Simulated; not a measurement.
# Yb6P6, r2SCAN: a self-consistent calculation at fixed positions

Program: an electronic-structure code (development build), plane waves with its own PAW datasets. The cell is a slab in vacuum. It was generated, and needn't be a real material.

## Input

Lengths are in Å, energies in eV and positions fractional. Keys for the starting density, mixing and convergence are left out.

```yaml
crystal:
  lattice:
    - [3.881315, 0.0, 0.0]
    - [0.014959, -3.90027, 0.0]
    - [0.0, 0.0, 25.009098]
  atoms:
    - { symbol: Yb, position: [0.814751, 0.749429, 0.043477] }
    - { symbol: Yb, position: [0.236795, 0.25867, 0.159918] }
    - { symbol: Yb, position: [0.76802, 0.769016, 0.273786] }
    - { symbol: Yb, position: [0.298763, 0.232879, 0.388693] }
    - { symbol: Yb, position: [0.797788, 0.789897, 0.497129] }
    - { symbol: Yb, position: [0.251252, 0.293668, 0.602618] }
    - { symbol: P, position: [0.27779, 0.261233, 0.04802] }
    - { symbol: P, position: [0.747655, 0.748153, 0.170612] }
    - { symbol: P, position: [0.323493, 0.259013, 0.276628] }
    - { symbol: P, position: [0.778557, 0.793996, 0.391036] }
    - { symbol: P, position: [0.166692, 0.270301, 0.501748] }
    - { symbol: P, position: [0.722446, 0.76789, 0.599704] }
kpoints:
  mp_grid: { grid: [5, 5, 1], shift: [0.0, 0.5, 0.0] }
magnetization:
  spin_polarized: false
scf:
  occupations: { method: fermi_dirac, width: 0.0402 }
  lower_state_search: standard
hamiltonian:
  pseudopotentials: { kind: paw }
  xc: r2scan
basis:
  ecutwfc: 500
```

## Result

- Free energy: -87403.2720 eV per cell, -7283.6060 eV per atom (its zero depends on the PAW datasets)
- Energy extrapolated to zero smearing: -87403.2178 eV per cell
- Valence electrons: 174
- k-points at the start of the run: 13
- Spin: not polarised

Electrons near each atom are the smooth valence density's integral over a sphere (radii in Å: Yb 1.40, P 1.39). The spheres may overlap, only waves up to 11 Å⁻¹ are summed, and the values aren't ionic charges.

| Atom | Electrons |
|---|---|
| Yb 1 | 22.02 |
| Yb 2 | 22.06 |
| Yb 3 | 22.15 |
| Yb 4 | 22.12 |
| Yb 5 | 22.35 |
| Yb 6 | 22.14 |
| P 7 | 4.61 |
| P 8 | 4.66 |
| P 9 | 4.65 |
| P 10 | 4.70 |
| P 11 | 4.87 |
| P 12 | 4.66 |

Long-wave Fourier components of the smooth valence density, as its integral over the cell times exp(-iG·r), in electrons:

| h k l | d, Å | Re | Im |
|---|---|---|---|
| 0 0 1 | 25.009 | -35.5 | -62.4 |
| 0 0 2 | 12.505 | 25.6 | -30.1 |
| 0 0 3 | 8.336 | -1.00 | 2.53 |
| 0 0 4 | 6.252 | -3.04 | -21.1 |
| 0 0 5 | 5.002 | 18.9 | -13.9 |
| 0 0 6 | 4.168 | -0.14 | -3.14 |
| 0 1 0 | 3.900 | 3.11 | 0.00 |
| 1 0 0 | 3.881 | 10.4 | -0.90 |
| 0 1 1 | 3.854 | 1.88 | 7.18 |
| 0 1 -1 | 3.854 | -9.45 | 18.8 |
| 1 0 1 | 3.835 | 11.3 | 10.2 |
| 1 0 -1 | 3.835 | -1.81 | 12.5 |
| 0 1 2 | 3.723 | -8.66 | 22.1 |
| 0 1 -2 | 3.723 | 12.0 | 4.06 |

This state isn't known to be the ground state.
